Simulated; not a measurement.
# Sr4Co4O12, PBE +U: a self-consistent calculation at fixed positions

Program: an electronic-structure code (development build), plane waves with its own PAW datasets. The cell is a known structure type with other elements put in, at an estimated volume. It was generated, and needn't be a real material.

## Input

Lengths are in Å, energies in eV and positions fractional. Keys for the starting density, mixing and convergence are left out.

```yaml
crystal:
  lattice:
    - [2.79058638, 8.37175913, -3.94998091]
    - [5.58117276, 0.0, 0.0]
    - [-2.79058638, 2.79058638, 3.94998091]
  atoms:
    - { symbol: Sr, position: [0.125, 0.25, 0.625] }
    - { symbol: Sr, position: [0.625, 0.25, 0.125] }
    - { symbol: Sr, position: [0.375, 0.75, 0.875] }
    - { symbol: Sr, position: [0.875, 0.75, 0.375] }
    - { symbol: Co, position: [0.0, 0.0, 0.0], spin: 3.0 }
    - { symbol: Co, position: [0.5, 0.0, 0.5], spin: 3.0 }
    - { symbol: Co, position: [0.25, 0.5, 0.25], spin: -3.0 }
    - { symbol: Co, position: [0.75, 0.5, 0.75], spin: -3.0 }
    - { symbol: O, position: [0.375, 0.25, 0.875] }
    - { symbol: O, position: [0.875, 0.25, 0.375] }
    - { symbol: O, position: [0.125, 0.75, 0.625] }
    - { symbol: O, position: [0.625, 0.75, 0.125] }
    - { symbol: O, position: [0.3642, 0.2284, 0.3642] }
    - { symbol: O, position: [0.8642, 0.2284, 0.8642] }
    - { symbol: O, position: [0.1142, 0.2716, 0.1142] }
    - { symbol: O, position: [0.6142, 0.2716, 0.6142] }
    - { symbol: O, position: [0.1358, 0.7716, 0.1358] }
    - { symbol: O, position: [0.6358, 0.7716, 0.6358] }
    - { symbol: O, position: [0.3858, 0.7284, 0.3858] }
    - { symbol: O, position: [0.8858, 0.7284, 0.8858] }
kpoints:
  mp_grid: { grid: [2, 4, 4], shift: [0.5, 0.0, 0.0] }
magnetization:
  spin_polarized: true
scf:
  occupations: { method: fermi_dirac }
hamiltonian:
  pseudopotentials: { kind: paw }
  xc: pbe
  hubbard:
    projectors: all-electron-ortho-atomic
    sites: [{ species: Co, l: d, u_eff: 5.44 }]
basis:
  ecutwfc: 420
```

## Result

- Free energy: -41482.1809 eV per cell, -2074.1090 eV per atom (its zero depends on the PAW datasets)
- Energy extrapolated to zero smearing: -41481.9870 eV per cell
- Valence electrons: 180
- k-points at the start of the run: 16 (the crystal's symmetry wasn't imposed)
- Spin: collinear
- Total spin moment of the cell: about -4.2 μB

Electrons near each atom are the smooth valence density's integral over a sphere (radii in Å: Sr 1.40, Co 1.39, O 0.95). The spheres may overlap, only waves up to 11 Å⁻¹ are summed, and the values aren't ionic charges. The spin moments are the program's own, from other spheres that don't overlap.

| Atom | Electrons | Spin moment, μB |
|---|---|---|
| Sr 1 | 8.02 | -0.01 |
| Sr 2 | 8.02 | -0.01 |
| Sr 3 | 8.02 | -0.01 |
| Sr 4 | 8.02 | -0.01 |
| Co 5 | 17.06 | -2.09 |
| Co 6 | 17.06 | -2.09 |
| Co 7 | 17.06 | -2.09 |
| Co 8 | 17.06 | -2.09 |
| O 9 | 5.58 | 0.36 |
| O 10 | 5.58 | 0.37 |
| O 11 | 5.58 | 0.37 |
| O 12 | 5.58 | 0.36 |
| O 13 | 5.58 | 0.38 |
| O 14 | 5.58 | 0.39 |
| O 15 | 5.58 | 0.38 |
| O 16 | 5.58 | 0.38 |
| O 17 | 5.58 | 0.39 |
| O 18 | 5.58 | 0.38 |
| O 19 | 5.58 | 0.38 |
| O 20 | 5.58 | 0.38 |

Long-wave Fourier components of the smooth valence density, as the integral over the cell of the density times exp(-iG·r), in electrons:

| h k l | d, Å | Re | Im |
|---|---|---|---|
| 1 0 1 | 4.558 | -0.03 | 0.00 |
| 1 0 -1 | 3.950 | 51.3 | 0.00 |
| 1 -1 1 | 3.946 | 50.6 | 0.00 |
| 2 1 0 | 3.946 | 50.6 | 0.00 |
| 2 1 -1 | 3.623 | -0.03 | 0.00 |
| 1 -1 0 | 3.623 | 0.03 | 0.00 |
| 0 1 -2 | 2.792 | 46.9 | 0.00 |
| 1 1 1 | 2.792 | 46.9 | 0.00 |
| 2 -1 0 | 2.792 | 46.8 | 0.00 |
| 3 1 -1 | 2.792 | 46.8 | 0.00 |
| 1 2 -1 | 2.791 | 48.8 | 0.00 |
| 3 0 1 | 2.791 | 48.7 | 0.00 |
| 0 1 1 | 2.670 | 0.06 | 0.00 |
| 1 1 -2 | 2.670 | -0.06 | 0.00 |

This state isn't known to be the ground state.
